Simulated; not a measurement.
# NaBeH3V2As4, r2SCAN +U: a self-consistent calculation at fixed positions

Program: an electronic-structure code (development build), plane waves with its own PAW datasets. The cell is a stack of two films. It was generated, and needn't be a real material.

## Input

Lengths are in Å, energies in eV and positions fractional. Keys for the starting density, mixing and convergence are left out.

```yaml
crystal:
  lattice:
    - [3.610217, 0.042506, 0.036948]
    - [-1.032737, -3.311886, -0.033793]
    - [0.107804, 0.074423, 10.370574]
  atoms:
    - { symbol: Na, position: [0.374958, 0.093044, 0.068316] }
    - { symbol: Be, position: [0.879696, 0.580824, 0.202714] }
    - { symbol: H, position: [0.862316, 0.070098, 0.1995] }
    - { symbol: H, position: [0.379348, 0.594683, 0.203179] }
    - { symbol: H, position: [0.876794, 0.568754, 0.070964] }
    - { symbol: V, position: [0.964996, 0.460905, 0.458603], spin: 2.0 }
    - { symbol: V, position: [0.627407, 0.791113, 0.808095], spin: 2.0 }
    - { symbol: As, position: [0.630598, 0.792249, 0.550065] }
    - { symbol: As, position: [0.311769, 0.140412, 0.890661] }
    - { symbol: As, position: [0.303523, 0.13173, 0.375667] }
    - { symbol: As, position: [0.96812, 0.456692, 0.717135] }
kpoints:
  mp_grid: { grid: [5, 6, 2], shift: [0.5, 0.0, 0.5] }
magnetization:
  spin_polarized: true
scf:
  occupations: { method: fermi_dirac, width: 0.0337 }
hamiltonian:
  pseudopotentials: { kind: paw }
  xc: r2scan
  hubbard: { projectors: atomic, sites: [{ species: V, l: d, u_eff: 6.83 }] }
basis:
  ecutwfc: 500
```

## Result

- Free energy: -26900.3024 eV per cell, -2445.4820 eV per atom (its zero depends on the PAW datasets)
- Energy extrapolated to zero smearing: -26900.2982 eV per cell
- Valence electrons: 100
- k-points at the start of the run: 30
- Spin: collinear
- Total spin moment of the cell: about 5.5 μB

Electrons near each atom are the smooth valence density's integral over a sphere (radii in Å: Na 1.40, Be 1.31, H 0.66, V 1.40, As 1.40). The spheres may overlap, only waves up to 11 Å⁻¹ are summed, and the values aren't ionic charges. The spin moments are the program's own, from other spheres that don't overlap.

| Atom | Electrons | Spin moment, μB |
|---|---|---|
| Na 1 | 9.33 | -0.01 |
| Be 2 | 2.14 | 0.00 |
| H 3 | 0.66 | 0.02 |
| H 4 | 0.65 | 0.02 |
| H 5 | 0.73 | 0.01 |
| V 6 | 13.41 | 2.13 |
| V 7 | 13.37 | 2.04 |
| As 8 | 14.64 | -0.04 |
| As 9 | 14.97 | -0.08 |
| As 10 | 14.57 | -0.07 |
| As 11 | 14.62 | -0.04 |

Long-wave Fourier components of the smooth valence density, as its integral over the cell times exp(-iG·r), in electrons:

| h k l | d, Å | Re | Im |
|---|---|---|---|
| 0 0 1 | 10.368 | -13.4 | 18.4 |
| 0 0 2 | 5.184 | 5.84 | 17.2 |
| 0 0 3 | 3.456 | -12.3 | -15.2 |
| 1 0 0 | 3.434 | -5.74 | -5.38 |
| 0 1 0 | 3.299 | 4.52 | -5.16 |
| 1 0 1 | 3.275 | -22.5 | -10.6 |
| 1 0 -1 | 3.245 | 1.71 | -12.7 |
| 0 1 -1 | 3.157 | 23.2 | -0.63 |
| 0 1 1 | 3.131 | 2.80 | -14.6 |
| 1 0 2 | 2.883 | 9.05 | -7.51 |
| 1 -1 0 | 2.861 | -0.71 | -7.09 |
| 1 0 -2 | 2.843 | -21.8 | 0.08 |
| 0 1 -2 | 2.801 | -5.57 | -10.5 |
| 1 -1 1 | 2.776 | -6.75 | -13.9 |

This state isn't known to be the ground state.
